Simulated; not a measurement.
# Si4Ta4Ir4, PBE: a self-consistent calculation at fixed positions

Program: an electronic-structure code (development build), plane waves with its own PAW datasets. The cell is strained, with displaced atoms. It was generated, and needn't be a real material.

## Input

Lengths are in Å, energies in eV and positions fractional. Keys for the starting density, mixing and convergence are left out.

```yaml
crystal:
  lattice:
    - [6.551757, 0.007436, -0.145342]
    - [0.004413, 3.830201, 0.005626]
    - [-0.165538, 0.010798, 7.354493]
  atoms:
    - { symbol: Si, position: [0.733967, 0.257769, 0.372836] }
    - { symbol: Si, position: [0.76124, 0.749308, 0.881909] }
    - { symbol: Si, position: [0.221809, 0.253118, 0.118498] }
    - { symbol: Si, position: [0.273935, 0.765586, 0.611737] }
    - { symbol: Ta, position: [0.967396, 0.255281, 0.671968] }
    - { symbol: Ta, position: [0.521937, 0.73844, 0.177684] }
    - { symbol: Ta, position: [0.478949, 0.259153, 0.831416] }
    - { symbol: Ta, position: [0.031695, 0.75316, 0.331084] }
    - { symbol: Ir, position: [0.353595, 0.258938, 0.437515] }
    - { symbol: Ir, position: [0.144557, 0.763808, 0.940449] }
    - { symbol: Ir, position: [0.850742, 0.25158, 0.064291] }
    - { symbol: Ir, position: [0.655492, 0.742127, 0.569944] }
kpoints:
  mp_grid: { grid: [3, 5, 3], shift: [0.5, 0.0, 0.5] }
magnetization:
  spin_polarized: false
scf:
  occupations: { method: fermi_dirac }
  lower_state_search: "off"
hamiltonian:
  pseudopotentials: { kind: paw }
  xc: pbe
basis:
  ecutwfc: 420
```

## Result

- Free energy: -90022.6420 eV per cell, -7501.8868 eV per atom (its zero depends on the PAW datasets)
- Energy extrapolated to zero smearing: -90022.5804 eV per cell
- Valence electrons: 136
- k-points at the start of the run: 23
- Spin: not polarised

Electrons near each atom are the smooth valence density's integral over a sphere (radii in Å: Si 1.40, Ta 1.40, Ir 1.40). The spheres may overlap, only waves up to 11 Å⁻¹ are summed, and the values aren't ionic charges.

| Atom | Electrons |
|---|---|
| Si 1 | 4.08 |
| Si 2 | 4.21 |
| Si 3 | 4.20 |
| Si 4 | 4.09 |
| Ta 5 | 11.08 |
| Ta 6 | 11.11 |
| Ta 7 | 11.10 |
| Ta 8 | 11.14 |
| Ir 9 | 16.31 |
| Ir 10 | 16.27 |
| Ir 11 | 16.34 |
| Ir 12 | 16.29 |

Long-wave Fourier components of the smooth valence density, as the integral over the cell of the density times exp(-iG·r), in electrons:

| h k l | d, Å | Re | Im |
|---|---|---|---|
| 0 0 1 | 7.349 | 0.03 | -0.20 |
| 1 0 0 | 6.547 | 0.37 | 0.95 |
| 1 0 -1 | 5.001 | 14.5 | 0.16 |
| 1 0 1 | 4.783 | 10.7 | -0.07 |
| 0 1 0 | 3.830 | -1.52 | -0.03 |
| 0 0 2 | 3.675 | 15.5 | -0.54 |
| 0 1 1 | 3.401 | 6.20 | 0.03 |
| 0 1 -1 | 3.392 | -3.43 | -0.64 |
| 1 1 0 | 3.309 | 2.69 | -0.54 |
| 1 -1 0 | 3.303 | 1.40 | -1.65 |
| 2 0 0 | 3.273 | 8.95 | 0.05 |
| 1 0 -2 | 3.267 | -22.4 | -0.60 |
| 1 0 2 | 3.145 | 24.4 | -1.45 |
| 2 0 -1 | 3.041 | -5.72 | -0.64 |

This state isn't known to be the ground state.
